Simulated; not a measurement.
# Ba2Mn2F8, PBE: a self-consistent calculation at fixed positions

Program: an electronic-structure code (development build), plane waves with its own PAW datasets. The cell is disordered. It was generated, and needn't be a real material.

## Input

Lengths are in Å, energies in eV and positions fractional. Keys for the starting density, mixing and convergence are left out.

```yaml
crystal:
  lattice:
    - [5.803075, -0.371313, 0.397461]
    - [-0.175127, 6.90092, 0.360643]
    - [-0.586591, 0.665927, 4.955103]
  atoms:
    - { symbol: Ba, position: [0.509427, 0.284945, 0.143917] }
    - { symbol: Ba, position: [0.892865, 0.734761, 0.870222] }
    - { symbol: Mn, position: [0.376601, 0.602203, 0.52535] }
    - { symbol: Mn, position: [0.41062, 0.940152, 0.773682] }
    - { symbol: F, position: [0.210762, 0.214457, 0.689911] }
    - { symbol: F, position: [0.761539, 0.509966, 0.477397] }
    - { symbol: F, position: [0.889471, 0.007284, 0.236954] }
    - { symbol: F, position: [0.637473, 0.915653, 0.411723] }
    - { symbol: F, position: [0.103983, 0.085345, 0.001537] }
    - { symbol: F, position: [0.826959, 0.246641, 0.589765] }
    - { symbol: F, position: [0.061683, 0.791282, 0.3646] }
    - { symbol: F, position: [0.047527, 0.415157, 0.681839] }
kpoints:
  mp_grid: { grid: [3, 3, 4], shift: [0.0, 0.0, 0.0] }
magnetization:
  spin_polarized: false
scf:
  occupations: { method: fermi_dirac }
  lower_state_search: "off"
hamiltonian:
  pseudopotentials: { kind: paw }
  xc: pbe
basis:
  ecutwfc: 420
```

## Result

- Free energy: -26148.7945 eV per cell, -2179.0662 eV per atom (its zero depends on the PAW datasets)
- Energy extrapolated to zero smearing: -26148.4537 eV per cell
- Valence electrons: 106
- k-points at the start of the run: 19
- Spin: not polarised

Electrons near each atom are the smooth valence density's integral over a sphere (radii in Å: Ba 1.40, Mn 1.40, F 0.96). The spheres may overlap, only waves up to 11 Å⁻¹ are summed, and the values aren't ionic charges.

| Atom | Electrons |
|---|---|
| Ba 1 | 7.31 |
| Ba 2 | 7.35 |
| Mn 3 | 13.82 |
| Mn 4 | 13.88 |
| F 5 | 6.63 |
| F 6 | 6.63 |
| F 7 | 6.58 |
| F 8 | 6.61 |
| F 9 | 6.60 |
| F 10 | 6.62 |
| F 11 | 6.64 |
| F 12 | 6.63 |

Long-wave Fourier components of the smooth valence density, as its integral over the cell times exp(-iG·r), in electrons:

| h k l | d, Å | Re | Im |
|---|---|---|---|
| 0 1 0 | 6.772 | 8.52 | 3.41 |
| 1 0 0 | 5.802 | 1.38 | -4.66 |
| 0 0 1 | 4.941 | -22.3 | 14.1 |
| 1 -1 0 | 4.582 | -0.82 | 4.27 |
| 0 1 1 | 4.391 | 22.0 | -10.2 |
| 1 1 0 | 4.249 | 1.04 | -7.16 |
| 1 0 -1 | 3.843 | -9.67 | -0.69 |
| 1 0 1 | 3.686 | 20.1 | -7.53 |
| 0 1 -1 | 3.684 | 12.7 | -4.29 |
| 1 -1 -1 | 3.658 | 15.0 | -2.81 |
| 0 2 0 | 3.386 | 6.78 | 1.54 |
| 1 1 1 | 3.364 | 13.8 | -17.4 |
| 1 -1 1 | 3.124 | 5.29 | -27.6 |
| 1 1 -1 | 3.096 | -27.7 | 19.0 |

This state isn't known to be the ground state.
